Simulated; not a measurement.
# VF3K, a composed functional: a self-consistent calculation at fixed positions

Program: an electronic-structure code (development build), plane waves with its own PAW datasets. The cell matches entry 4344527 of the Crystallography Open Database, at 0.986 times its volume per atom.

## Input

Lengths are in Å, energies in eV and positions fractional. Keys for the starting density, mixing and convergence are left out.

```yaml
crystal:
  lattice:
    - [4.111604, 0.0, 0.0]
    - [0.0, 4.111604, 0.0]
    - [0.0, 0.0, 4.111604]
  atoms:
    - { symbol: V, position: [0.5, 0.5, 0.5] }
    - { symbol: F, position: [0.5, 0.5, 0.0] }
    - { symbol: F, position: [0.0, 0.5, 0.5] }
    - { symbol: F, position: [0.5, 0.0, 0.5] }
    - { symbol: K, position: [0.0, 0.0, 0.0] }
kpoints:
  mp_grid: { grid: [5, 5, 5], shift: [0.5, 0.5, 0.5] }
magnetization:
  spin_polarized: false
scf:
  occupations: { method: gaussian, width: 0.0171 }
  lower_state_search: "off"
hamiltonian:
  pseudopotentials: { kind: paw }
  xc: { exchange: { slater: 0.21, rpw86: 0.79 }, correlation: pbe }
basis:
  ecutwfc: 420
```

## Result

- Free energy: -6882.6006 eV per cell, -1376.5201 eV per atom (its zero depends on the PAW datasets)
- Energy extrapolated to zero smearing: -6882.5995 eV per cell
- Valence electrons: 43
- k-points at the start of the run: 10
- Spin: not polarised

Electrons near each atom are the smooth valence density's integral over a sphere (radii in Å: V 1.40, F 0.96, K 1.40). The spheres may overlap, only waves up to 11 Å⁻¹ are summed, and the values aren't ionic charges.

| Atom | Electrons |
|---|---|
| V 1 | 12.43 |
| F 2 | 6.71 |
| F 3 | 6.71 |
| F 4 | 6.71 |
| K 5 | 7.84 |

Long-wave Fourier components of the smooth valence density, as its integral over the cell times exp(-iG·r), in electrons:

| h k l | d, Å | Re | Im |
|---|---|---|---|
| 0 0 1 | 4.112 | -9.82 | 0.00 |
| 0 1 0 | 4.112 | -9.82 | 0.00 |
| 1 0 0 | 4.112 | -9.82 | 0.00 |
| 0 1 1 | 2.907 | 7.69 | 0.00 |
| 0 1 -1 | 2.907 | 7.69 | 0.00 |
| 1 0 1 | 2.907 | 7.69 | 0.00 |
| 1 0 -1 | 2.907 | 7.69 | 0.00 |
| 1 1 0 | 2.907 | 7.69 | 0.00 |
| 1 -1 0 | 2.907 | 7.69 | 0.00 |
| 1 1 1 | 2.374 | 11.0 | 0.00 |
| 1 1 -1 | 2.374 | 11.0 | 0.00 |
| 1 -1 1 | 2.374 | 11.0 | 0.00 |
| 1 -1 -1 | 2.374 | 11.0 | 0.00 |
| 0 0 2 | 2.056 | 21.3 | 0.00 |

This state isn't known to be the ground state.
